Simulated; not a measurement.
# As2CH4, PBE: a self-consistent calculation at fixed positions

Program: an electronic-structure code (development build), plane waves with its own PAW datasets. The system is an isolated atom, molecule or cluster in a periodic box.

## Input

Lengths are in Å, energies in eV and positions fractional. Keys for the starting density, mixing and convergence are left out.

```yaml
crystal:
  lattice:
    - [11.132302, 0.0, 0.0]
    - [0.0, 14.71083, 0.0]
    - [0.0, 0.0, 12.28696]
  atoms:
    - { symbol: As, position: [0.511410929, 0.470396313, 0.428146403] }
    - { symbol: As, position: [0.472003697, 0.603717043, 0.472225755] }
    - { symbol: C, position: [0.515111191, 0.373155035, 0.537062289] }
    - { symbol: H, position: [0.469942692, 0.67670552, 0.387071351] }
    - { symbol: H, position: [0.572781075, 0.32329448, 0.513197787] }
    - { symbol: H, position: [0.427218925, 0.35060462, 0.550833548] }
    - { symbol: H, position: [0.544412715, 0.404812052, 0.612928649] }
kpoints:
  mp_grid: { grid: [1, 1, 1], shift: [0.0, 0.0, 0.0] }
magnetization:
  spin_polarized: false
scf:
  occupations: { method: methfessel_paxton, width: 0.0178 }
  lower_state_search: "off"
hamiltonian:
  pseudopotentials: { kind: paw }
  xc: pbe
basis:
  ecutwfc: 420
```

## Result

- Free energy: -10024.4239 eV per cell, -1432.0606 eV per atom (its zero depends on the PAW datasets)
- Energy extrapolated to zero smearing: -10024.4239 eV per cell
- Valence electrons: 38
- k-points at the start of the run: 1
- Spin: not polarised

Electrons near each atom are the smooth valence density's integral over a sphere (radii in Å: As 1.40, C 1.06, H 0.66). The spheres may overlap, only waves up to 11 Å⁻¹ are summed, and the values aren't ionic charges.

| Atom | Electrons |
|---|---|
| As 1 | 14.40 |
| As 2 | 14.41 |
| C 3 | 4.57 |
| H 4 | 0.69 |
| H 5 | 0.96 |
| H 6 | 0.92 |
| H 7 | 0.87 |

Long-wave Fourier components of the smooth valence density, as its integral over the cell times exp(-iG·r), in electrons:

| h k l | d, Å | Re | Im |
|---|---|---|---|
| 0 1 0 | 14.711 | -31.2 | 2.14 |
| 0 0 1 | 12.287 | -34.5 | -7.63 |
| 1 0 0 | 11.132 | -36.1 | -1.05 |
| 0 1 1 | 9.430 | 30.3 | 4.83 |
| 0 1 -1 | 9.430 | 26.2 | -9.37 |
| 1 1 0 | 8.877 | 32.0 | -1.44 |
| 1 -1 0 | 8.877 | 27.4 | 2.75 |
| 1 0 1 | 8.250 | 32.6 | 8.47 |
| 1 0 -1 | 8.250 | 33.1 | -6.26 |
| 0 2 0 | 7.355 | 15.5 | -3.02 |
| 1 1 1 | 7.196 | -31.0 | -5.70 |
| 1 1 -1 | 7.196 | -27.2 | 8.67 |
| 1 -1 1 | 7.196 | -22.8 | -9.47 |
| 1 -1 -1 | 7.196 | -26.8 | 3.55 |

This state isn't known to be the ground state.
